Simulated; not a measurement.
# Nb2Pd4S8Na2, r2SCAN +U: a self-consistent calculation at fixed positions

Program: an electronic-structure code (development build), plane waves with its own PAW datasets. The cell is a known structure type with other elements put in, then strained and with its atoms displaced. It was generated, and needn't be a real material.

## Input

Lengths are in Å, energies in eV and positions fractional. Keys for the starting density, mixing and convergence are left out.

```yaml
crystal:
  lattice:
    - [-7.318822, -0.085857, -0.060179]
    - [0.04487, 0.137083, 5.698709]
    - [0.128586, 9.094157, 3.076663]
  atoms:
    - { symbol: Nb, position: [0.755647, 0.860022, 0.767984] }
    - { symbol: Nb, position: [0.255858, 0.634874, 0.220727] }
    - { symbol: Pd, position: [0.762915, 0.355374, 0.799928] }
    - { symbol: Pd, position: [0.249643, 0.146313, 0.218158] }
    - { symbol: Pd, position: [0.50096, 0.72599, 0.003319] }
    - { symbol: Pd, position: [0.988223, 0.734448, 0.003945] }
    - { symbol: S, position: [0.751243, 0.996934, 0.98673] }
    - { symbol: S, position: [0.24839, 0.986409, 0.006734] }
    - { symbol: S, position: [0.496384, 0.629476, 0.777993] }
    - { symbol: S, position: [0.498525, 0.406964, 0.223279] }
    - { symbol: S, position: [0.007194, 0.611955, 0.787914] }
    - { symbol: S, position: [0.992246, 0.402925, 0.21592] }
    - { symbol: S, position: [0.745727, 0.215938, 0.583026] }
    - { symbol: S, position: [0.250182, 0.806206, 0.420786] }
    - { symbol: Na, position: [0.741501, 0.832553, 0.352839] }
    - { symbol: Na, position: [0.247386, 0.188694, 0.642966] }
kpoints:
  mp_grid: { grid: [3, 4, 2], shift: [0.0, 0.0, 0.0] }
magnetization:
  spin_polarized: false
scf:
  occupations: { method: methfessel_paxton, width: 0.0493 }
  lower_state_search: "off"
hamiltonian:
  pseudopotentials: { kind: paw }
  xc: r2scan
  hubbard:
    projectors: atomic
    sites:
      - { species: Nb, l: d, u_eff: 2.79 }
      - { species: Pd, l: d, u_eff: 1.57 }
basis:
  ecutwfc: 500
```

## Result

- Free energy: -47296.5855 eV per cell, -2956.0366 eV per atom (its zero depends on the PAW datasets)
- Energy extrapolated to zero smearing: -47296.5853 eV per cell
- Valence electrons: 164
- k-points at the start of the run: 14
- Spin: not polarised

Electrons near each atom are the smooth valence density's integral over a sphere (radii in Å: Nb 1.40, Pd 1.40, S 1.32, Na 1.40). The spheres may overlap, only waves up to 11 Å⁻¹ are summed, and the values aren't ionic charges.

| Atom | Electrons |
|---|---|
| Nb 1 | 11.84 |
| Nb 2 | 11.80 |
| Pd 3 | 17.63 |
| Pd 4 | 17.60 |
| Pd 5 | 17.64 |
| Pd 6 | 17.74 |
| S 7 | 5.64 |
| S 8 | 5.51 |
| S 9 | 5.45 |
| S 10 | 5.64 |
| S 11 | 5.53 |
| S 12 | 5.53 |
| S 13 | 5.46 |
| S 14 | 5.40 |
| Na 15 | 8.05 |
| Na 16 | 8.05 |

Eigenvalues of the Hubbard occupation matrices (for one spin):

- Nb 1 4d: 0.58 0.61 0.62 0.63 0.65
- Nb 2 4d: 0.56 0.60 0.62 0.63 0.65
- Pd 3 4d: 0.90 0.93 0.96 0.96 0.99
- Pd 4 4d: 0.91 0.93 0.96 0.96 0.99
- Pd 5 4d: 0.91 0.94 0.95 0.96 0.98
- Pd 6 4d: 0.92 0.93 0.96 0.96 0.98

Long-wave Fourier components of the smooth valence density, as its integral over the cell times exp(-iG·r), in electrons:

| h k l | d, Å | Re | Im |
|---|---|---|---|
| 0 0 1 | 9.016 | 41.6 | -0.96 |
| 1 0 0 | 7.317 | 0.96 | 1.07 |
| 1 0 -1 | 5.746 | 44.9 | 0.22 |
| 1 0 1 | 5.619 | -42.1 | 4.62 |
| 0 1 1 | 5.507 | -1.63 | 23.4 |
| 0 1 0 | 5.354 | -0.09 | 22.8 |
| 0 0 2 | 4.508 | -20.5 | 0.64 |
| 1 -1 -1 | 4.447 | -4.25 | 6.39 |
| 1 1 1 | 4.355 | 6.10 | 4.43 |
| 1 -1 0 | 4.336 | 6.40 | -3.68 |
| 1 1 0 | 4.305 | -6.16 | -7.02 |
| 0 1 2 | 4.238 | -4.45 | 30.8 |
| 0 1 -1 | 4.036 | -9.94 | 30.3 |
| 1 0 -2 | 3.878 | 26.0 | 1.40 |

This state isn't known to be the ground state.
